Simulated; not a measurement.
# Ir2Mo2, a composed functional: a self-consistent calculation at fixed positions

Program: an electronic-structure code (development build), plane waves with its own PAW datasets. The cell is strained, with displaced atoms. It was generated, and needn't be a real material.

## Input

Lengths are in Å, energies in eV and positions fractional. Keys for the starting density, mixing and convergence are left out.

```yaml
crystal:
  lattice:
    - [4.559097, 0.00089, -0.0013]
    - [0.000553, 2.833867, -0.000373]
    - [-0.00141, -0.000651, 4.951545]
  atoms:
    - { symbol: Ir, position: [0.252471, 0.509649, 0.669833], spin: 1.0 }
    - { symbol: Ir, position: [0.741454, 0.507985, 0.335764], spin: -1.0 }
    - { symbol: Mo, position: [0.258493, 0.02261, 0.146531], spin: 2.0 }
    - { symbol: Mo, position: [0.774938, 0.979732, 0.841608], spin: -2.0 }
kpoints:
  mp_grid: { grid: [2, 4, 2], shift: [0, 0, 0] }
magnetization:
  spin_polarized: true
scf:
  occupations: { method: cold, width: 0.0196 }
hamiltonian:
  pseudopotentials: { kind: paw }
  xc:
    exchange: pbe
    correlation: pbe
    exx: { coeff: 0.165, omega: 0.287 }
basis:
  ecutwfc: 420
```

## Result

The hybrid ran on the mesh above. Its free energy and density were then corrected to a 4×6×4 mesh, by adding the change that a PBE run showed between the two meshes.

- Free energy: -33788.2204 eV per cell, -8447.0551 eV per atom (its zero depends on the PAW datasets)
- Valence electrons: 62
- k-points at the start of the run: 12
- Spin: collinear
- Total spin moment of the cell: about -0.2 μB

Electrons near each atom are the smooth valence density's integral over a sphere (radii in Å: Ir 1.40, Mo 1.40). The spheres may overlap, only waves up to 11 Å⁻¹ are summed, and the values aren't ionic charges. The spin moments are the program's own, from other spheres that don't overlap.

| Atom | Electrons | Spin moment, μB |
|---|---|---|
| Ir 1 | 16.05 | -0.05 |
| Ir 2 | 16.01 | -0.05 |
| Mo 3 | 12.66 | -0.07 |
| Mo 4 | 12.68 | -0.02 |

Long-wave Fourier components of the smooth valence density, as its integral over the cell times exp(-iG·r), in electrons:

| h k l | d, Å | Re | Im |
|---|---|---|---|
| 0 0 1 | 4.952 | -1.05 | 0.72 |
| 1 0 0 | 4.559 | 0.18 | -0.13 |
| 1 0 -1 | 3.355 | -4.35 | -2.77 |
| 1 0 1 | 3.353 | 6.04 | 0.95 |
| 0 1 0 | 2.834 | -4.42 | 0.94 |
| 0 0 2 | 2.476 | -12.1 | -0.01 |
| 0 1 -1 | 2.460 | 16.0 | -0.66 |
| 0 1 1 | 2.459 | 13.2 | -0.39 |
| 1 1 0 | 2.407 | -0.34 | 0.09 |
| 1 -1 0 | 2.406 | 2.62 | -0.17 |
| 2 0 0 | 2.280 | -24.3 | 1.67 |
| 1 0 -2 | 2.176 | 20.5 | -1.02 |
| 1 0 2 | 2.175 | -20.5 | 0.47 |
| 1 1 -1 | 2.165 | 18.5 | -1.34 |

This state isn't known to be the ground state.
